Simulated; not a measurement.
# FCl3PdK2, RPBE: a self-consistent calculation at fixed positions

Program: an electronic-structure code (development build), plane waves with its own PAW datasets. The cell is a crystal's, with a point defect. It was generated, and needn't be a real material.

## Input

Lengths are in Å, energies in eV and positions fractional. Keys for the starting density, mixing and convergence are left out.

```yaml
crystal:
  lattice:
    - [6.922577, 0.131781, 0.05193]
    - [0.131781, 6.86835, -0.023329]
    - [0.030202, -0.013568, 4.05369]
  atoms:
    - { symbol: F, position: [0.232706, 0.22886, 0.00457] }
    - { symbol: Cl, position: [0.767562, 0.234498, 0.008541] }
    - { symbol: Cl, position: [0.760875, 0.782292, 0.002666] }
    - { symbol: Cl, position: [0.229381, 0.765504, 0.999775] }
    - { symbol: Pd, position: [0.004504, 0.985079, 0.99504] }
    - { symbol: K, position: [0.501246, 0.996622, 0.4975] }
    - { symbol: K, position: [0.990674, 0.497243, 0.512906] }
kpoints:
  mp_grid: { grid: [3, 3, 5], shift: [0.0, 0.5, 0.0] }
magnetization:
  spin_polarized: false
scf:
  occupations: { method: fermi_dirac }
  lower_state_search: "off"
hamiltonian:
  pseudopotentials: { kind: paw }
  xc: rpbe
basis:
  ecutwfc: 420
```

## Result

- Free energy: -14132.4553 eV per cell, -2018.9222 eV per atom (its zero depends on the PAW datasets)
- Energy extrapolated to zero smearing: -14132.4550 eV per cell
- Valence electrons: 64
- k-points at the start of the run: 23
- Spin: not polarised

Electrons near each atom are the smooth valence density's integral over a sphere (radii in Å: F 0.96, Cl 1.28, Pd 1.40, K 1.40). The spheres may overlap, only waves up to 11 Å⁻¹ are summed, and the values aren't ionic charges.

| Atom | Electrons |
|---|---|
| F 1 | 6.61 |
| Cl 2 | 6.28 |
| Cl 3 | 6.32 |
| Cl 4 | 6.40 |
| Pd 5 | 17.48 |
| K 6 | 7.83 |
| K 7 | 7.82 |

Long-wave Fourier components of the smooth valence density, as its integral over the cell times exp(-iG·r), in electrons:

| h k l | d, Å | Re | Im |
|---|---|---|---|
| 1 0 0 | 6.918 | 19.0 | -0.53 |
| 0 1 0 | 6.864 | 19.6 | 0.81 |
| 1 1 0 | 4.969 | 0.53 | 0.47 |
| 1 -1 0 | 4.782 | 2.38 | -1.44 |
| 0 0 1 | 4.053 | 22.1 | 0.33 |
| 1 0 1 | 3.521 | 14.9 | -1.50 |
| 0 1 -1 | 3.501 | 15.5 | -0.36 |
| 0 1 1 | 3.479 | 14.7 | -0.81 |
| 1 0 -1 | 3.474 | 14.6 | -3.32 |
| 2 0 0 | 3.459 | 5.91 | -0.93 |
| 0 2 0 | 3.432 | 6.02 | 3.02 |
| 1 1 1 | 3.150 | 20.8 | 1.09 |
| 2 1 0 | 3.138 | 9.99 | 1.58 |
| 1 1 -1 | 3.132 | 20.7 | 0.97 |

This state isn't known to be the ground state.
